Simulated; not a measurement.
# S4In2Cd, r2SCANh: a self-consistent calculation at fixed positions

Program: an electronic-structure code (development build), plane waves with its own PAW datasets. The cell is a known structure type with other elements put in, at an estimated volume. It was generated, and needn't be a real material.

## Input

Lengths are in Å, energies in eV and positions fractional. Keys for the starting density, mixing and convergence are left out.

```yaml
crystal:
  lattice:
    - [0.0, 5.737175, 0.0]
    - [5.737175, 0.0, 0.0]
    - [2.868587, 2.868587, -5.330871]
  atoms:
    - { symbol: S, position: [0.405, 0.405, 0.73] }
    - { symbol: S, position: [0.595, 0.135, 0.27] }
    - { symbol: S, position: [0.865, 0.865, 0.73] }
    - { symbol: S, position: [0.135, 0.595, 0.27] }
    - { symbol: In, position: [0.75, 0.25, 0.5] }
    - { symbol: In, position: [0.5, 0.5, 0.0] }
    - { symbol: Cd, position: [0.0, 0.0, 0.0] }
kpoints:
  mp_grid: { grid: [2, 2, 2], shift: [0, 0, 0] }
magnetization:
  spin_polarized: false
scf:
  occupations: { method: fermi_dirac }
hamiltonian:
  pseudopotentials: { kind: paw }
  xc: r2scanh
basis:
  ecutwfc: 500
```

## Result

The hybrid ran on the mesh above. Its free energy and density were then corrected to a 4×4×4 mesh, by adding the change that an r2SCAN run showed between the two meshes.

- Free energy: -23119.3669 eV per cell, -3302.7667 eV per atom (its zero depends on the PAW datasets)
- Valence electrons: 70
- k-points at the start of the run: 4
- Spin: not polarised

Electrons near each atom are the smooth valence density's integral over a sphere (radii in Å: S 1.32, In 1.40, Cd 1.40). The spheres may overlap, only waves up to 11 Å⁻¹ are summed, and the values aren't ionic charges.

| Atom | Electrons |
|---|---|
| S 1 | 5.46 |
| S 2 | 5.46 |
| S 3 | 5.46 |
| S 4 | 5.46 |
| In 5 | 11.72 |
| In 6 | 11.77 |
| Cd 7 | 18.62 |

Long-wave Fourier components of the smooth valence density, as the integral over the cell of the density times exp(-iG·r), in electrons:

| h k l | d, Å | Re | Im |
|---|---|---|---|
| 0 0 1 | 5.331 | 14.8 | 0.00 |
| 0 1 0 | 5.052 | 5.18 | -10.2 |
| 0 1 1 | 5.052 | 5.18 | 10.2 |
| 1 0 0 | 5.052 | 5.18 | 10.2 |
| 1 0 1 | 5.052 | 5.18 | -10.2 |
| 1 1 1 | 4.057 | 15.9 | 0.00 |
| 1 -1 0 | 4.057 | 15.9 | 0.00 |
| 1 1 0 | 3.228 | 30.0 | 11.8 |
| 1 -1 1 | 3.228 | 30.0 | 11.8 |
| 1 -1 -1 | 3.228 | 30.0 | -11.8 |
| 1 1 2 | 3.228 | 30.0 | -11.8 |
| 0 1 -1 | 3.021 | 7.09 | 7.42 |
| 1 0 -1 | 3.021 | 7.09 | -7.42 |
| 0 1 2 | 3.021 | 7.09 | -7.42 |

This state isn't known to be the ground state.
